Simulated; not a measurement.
# Sr2Ge4Cd4, a composed functional: a self-consistent calculation at fixed positions

Program: an electronic-structure code (development build), plane waves with its own PAW datasets. The cell is strained, with displaced atoms. It was generated, and needn't be a real material.

## Input

Lengths are in Å, energies in eV and positions fractional. Keys for the starting density, mixing and convergence are left out.

```yaml
crystal:
  lattice:
    - [-2.235488, 2.026428, 5.955245]
    - [4.596944, 0.012651, 0.044431]
    - [0.025302, 8.890388, -0.297742]
  atoms:
    - { symbol: Sr, position: [0.952332, 0.996822, 0.008109] }
    - { symbol: Sr, position: [0.959268, 0.023043, 0.503608] }
    - { symbol: Ge, position: [0.781136, 0.350452, 0.293025] }
    - { symbol: Ge, position: [0.820853, 0.397218, 0.792374] }
    - { symbol: Ge, position: [0.195281, 0.621951, 0.18076] }
    - { symbol: Ge, position: [0.251449, 0.567149, 0.701594] }
    - { symbol: Cd, position: [0.48074, 0.20651, 0.604775] }
    - { symbol: Cd, position: [0.48463, 0.22892, 0.145098] }
    - { symbol: Cd, position: [0.508637, 0.745171, 0.890032] }
    - { symbol: Cd, position: [0.480602, 0.780297, 0.367848] }
kpoints:
  mp_grid: { grid: [3, 4, 2], shift: [0.5, 0.0, 0.0] }
magnetization:
  spin_polarized: false
scf:
  occupations: { method: fermi_dirac }
  lower_state_search: "off"
hamiltonian:
  pseudopotentials: { kind: paw }
  xc: { exchange: r2scan, correlation: pbe }
basis:
  ecutwfc: 500
```

## Result

- Free energy: -57392.5169 eV per cell, -5739.2517 eV per atom (its zero depends on the PAW datasets)
- Energy extrapolated to zero smearing: -57392.4643 eV per cell
- Valence electrons: 156
- k-points at the start of the run: 14
- Spin: not polarised

Electrons near each atom are the smooth valence density's integral over a sphere (radii in Å: Sr 1.40, Ge 1.40, Cd 1.40). The spheres may overlap, only waves up to 11 Å⁻¹ are summed, and the values aren't ionic charges.

| Atom | Electrons |
|---|---|
| Sr 1 | 8.02 |
| Sr 2 | 8.02 |
| Ge 3 | 13.05 |
| Ge 4 | 12.86 |
| Ge 5 | 12.94 |
| Ge 6 | 12.96 |
| Cd 7 | 18.77 |
| Cd 8 | 18.76 |
| Cd 9 | 18.74 |
| Cd 10 | 18.78 |

Long-wave Fourier components of the smooth valence density, as its integral over the cell times exp(-iG·r), in electrons:

| h k l | d, Å | Re | Im |
|---|---|---|---|
| 0 0 1 | 8.513 | 0.02 | -4.87 |
| 1 0 0 | 6.041 | -44.0 | -1.43 |
| 1 0 1 | 5.781 | 3.82 | 5.25 |
| 1 0 -1 | 4.365 | 3.56 | -1.84 |
| 0 1 0 | 4.324 | -12.9 | -3.94 |
| 1 -1 0 | 4.269 | -30.1 | 9.11 |
| 0 0 2 | 4.256 | -22.1 | -3.84 |
| 1 0 2 | 4.081 | -25.6 | 0.61 |
| 0 1 1 | 4.027 | -6.52 | 1.31 |
| 1 -1 1 | 3.984 | -3.33 | 11.1 |
| 0 1 -1 | 3.704 | -3.97 | 13.6 |
| 1 -1 -1 | 3.667 | 9.58 | -5.13 |
| 0 1 2 | 3.203 | -5.18 | 4.83 |
| 1 -1 2 | 3.182 | -6.75 | 0.58 |

This state isn't known to be the ground state.
